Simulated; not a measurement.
# Mo6NaSe8, PBE: a self-consistent calculation at fixed positions

Program: an electronic-structure code (development build), plane waves with its own PAW datasets. The cell is strained, with displaced atoms. It was generated, and needn't be a real material.

## Input

Lengths are in Å, energies in eV and positions fractional. Keys for the starting density, mixing and convergence are left out.

```yaml
crystal:
  lattice:
    - [4.71163, 2.760515, 3.882552]
    - [-4.899023, 2.870776, 4.034188]
    - [0.001792, -5.736143, 4.032557]
  atoms:
    - { symbol: Mo, position: [0.413184, 0.570611, 0.246181] }
    - { symbol: Mo, position: [0.199166, 0.389991, 0.536707] }
    - { symbol: Mo, position: [0.554811, 0.230132, 0.40619] }
    - { symbol: Mo, position: [0.61182, 0.446488, 0.777059] }
    - { symbol: Mo, position: [0.785318, 0.565215, 0.432668] }
    - { symbol: Mo, position: [0.44953, 0.778426, 0.596885] }
    - { symbol: Na, position: [0.994264, 0.981707, 0.997874] }
    - { symbol: Se, position: [0.757121, 0.362144, 0.122373] }
    - { symbol: Se, position: [0.119126, 0.746326, 0.413191] }
    - { symbol: Se, position: [0.382939, 0.124746, 0.739082] }
    - { symbol: Se, position: [0.24412, 0.65395, 0.911952] }
    - { symbol: Se, position: [0.880352, 0.232526, 0.646554] }
    - { symbol: Se, position: [0.614876, 0.882813, 0.291757] }
    - { symbol: Se, position: [0.206795, 0.225708, 0.243619] }
    - { symbol: Se, position: [0.756287, 0.764014, 0.778187] }
kpoints:
  mp_grid: { grid: [3, 3, 3], shift: [0.0, 0.5, 0.0] }
magnetization:
  spin_polarized: false
scf:
  occupations: { method: fermi_dirac }
  lower_state_search: "off"
hamiltonian:
  pseudopotentials: { kind: paw }
  xc: pbe
basis:
  ecutwfc: 420
```

## Result

- Free energy: -74981.4439 eV per cell, -4998.7629 eV per atom (its zero depends on the PAW datasets)
- Energy extrapolated to zero smearing: -74981.2970 eV per cell
- Valence electrons: 221
- k-points at the start of the run: 14
- Spin: not polarised

Electrons near each atom are the smooth valence density's integral over a sphere (radii in Å: Mo 1.40, Na 1.40, Se 1.40). The spheres may overlap, only waves up to 11 Å⁻¹ are summed, and the values aren't ionic charges.

| Atom | Electrons |
|---|---|
| Mo 1 | 12.62 |
| Mo 2 | 12.71 |
| Mo 3 | 12.67 |
| Mo 4 | 12.62 |
| Mo 5 | 12.63 |
| Mo 6 | 12.73 |
| Na 7 | 8.28 |
| Se 8 | 15.11 |
| Se 9 | 15.18 |
| Se 10 | 15.08 |
| Se 11 | 14.96 |
| Se 12 | 15.16 |
| Se 13 | 15.21 |
| Se 14 | 15.19 |
| Se 15 | 15.24 |

Long-wave Fourier components of the smooth valence density, as its integral over the cell times exp(-iG·r), in electrons:

| h k l | d, Å | Re | Im |
|---|---|---|---|
| 0 0 1 | 7.012 | -33.1 | -0.29 |
| 0 1 0 | 6.965 | -23.5 | -0.26 |
| 1 0 0 | 6.700 | -22.9 | 2.87 |
| 0 1 -1 | 4.952 | 8.24 | -2.59 |
| 0 1 1 | 4.931 | -0.44 | 7.06 |
| 1 1 0 | 4.855 | 4.02 | -8.03 |
| 1 0 -1 | 4.853 | 13.8 | 1.90 |
| 1 0 1 | 4.835 | 1.41 | 2.11 |
| 1 -1 0 | 4.803 | 0.22 | 0.69 |
| 1 1 -1 | 4.002 | 18.2 | -0.44 |
| 1 1 1 | 3.981 | 27.7 | 0.30 |
| 1 -1 1 | 3.963 | 13.9 | -2.15 |
| 1 -1 -1 | 3.962 | 4.68 | -2.07 |
| 0 0 2 | 3.506 | -26.8 | 10.7 |

This state isn't known to be the ground state.
